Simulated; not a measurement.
# Tl6Sm2, PBE +U: a self-consistent calculation at fixed positions

Program: an electronic-structure code (development build), plane waves with its own PAW datasets. The cell matches entry 1527290 of the Crystallography Open Database, at 1.015 times its volume per atom.

## Input

Lengths are in Å, energies in eV and positions fractional. Keys for the starting density, mixing and convergence are left out.

```yaml
crystal:
  lattice:
    - [9.4711216, 0.0, 0.0]
    - [0.0, 4.7355608, 0.0]
    - [0.0, 0.0, 4.7355608]
  atoms:
    - { symbol: Tl, position: [0.0, 0.5, 0.5] }
    - { symbol: Tl, position: [0.5, 0.5, 0.5] }
    - { symbol: Tl, position: [0.25, 0.0, 0.5] }
    - { symbol: Tl, position: [0.75, 0.0, 0.5] }
    - { symbol: Tl, position: [0.25, 0.5, 0.0] }
    - { symbol: Tl, position: [0.75, 0.5, 0.0] }
    - { symbol: Sm, position: [0.0, 0.0, 0.0] }
    - { symbol: Sm, position: [0.5, 0.0, 0.0] }
kpoints:
  mp_grid: { grid: [2, 4, 4], shift: [0.5, 0.5, 0.5] }
magnetization:
  spin_polarized: true
scf:
  occupations: { method: fermi_dirac }
hamiltonian:
  pseudopotentials: { kind: paw }
  xc: pbe
  hubbard:
    projectors: all-electron-ortho-atomic
    sites: [{ species: Sm, l: f, u_eff: 2.78 }]
basis:
  ecutwfc: 420
```

## Result

- Free energy: -85154.9071 eV per cell, -10644.3634 eV per atom (its zero depends on the PAW datasets)
- Energy extrapolated to zero smearing: -85154.8043 eV per cell
- Valence electrons: 110
- k-points at the start of the run: 16 (the crystal's symmetry wasn't imposed)
- Spin: collinear
- Total spin moment of the cell: about 12.6 μB

Electrons near each atom are the smooth valence density's integral over a sphere (radii in Å: Tl 1.40, Sm 1.40). The spheres may overlap, only waves up to 11 Å⁻¹ are summed, and the values aren't ionic charges. The spin moments are the program's own, from other spheres that don't overlap.

| Atom | Electrons | Spin moment, μB |
|---|---|---|
| Tl 1 | 11.33 | 0.05 |
| Tl 2 | 11.33 | 0.05 |
| Tl 3 | 11.33 | 0.05 |
| Tl 4 | 11.33 | 0.05 |
| Tl 5 | 11.33 | 0.05 |
| Tl 6 | 11.33 | 0.05 |
| Sm 7 | 13.84 | 5.86 |
| Sm 8 | 13.84 | 5.86 |

Long-wave Fourier components of the smooth valence density, as its integral over the cell times exp(-iG·r), in electrons:

| h k l | d, Å | Re | Im |
|---|---|---|---|
| 0 0 1 | 4.736 | 4.58 | 0.00 |
| 0 1 0 | 4.736 | 4.58 | 0.00 |
| 2 0 0 | 4.736 | 4.58 | 0.00 |
| 0 1 1 | 3.349 | 3.82 | 0.00 |
| 0 1 -1 | 3.349 | 3.83 | 0.00 |
| 2 0 1 | 3.349 | 3.83 | 0.00 |
| 2 0 -1 | 3.349 | 3.81 | 0.00 |
| 2 1 0 | 3.349 | 3.83 | 0.00 |
| 2 -1 0 | 3.349 | 3.81 | 0.00 |
| 2 1 1 | 2.734 | 53.0 | 0.00 |
| 2 1 -1 | 2.734 | 53.0 | 0.00 |
| 2 -1 1 | 2.734 | 53.0 | 0.00 |
| 2 -1 -1 | 2.734 | 53.0 | 0.00 |
| 0 0 2 | 2.368 | 43.9 | 0.00 |

This state isn't known to be the ground state. An open f shell has many self-consistent states, and a run often ends in a higher one.
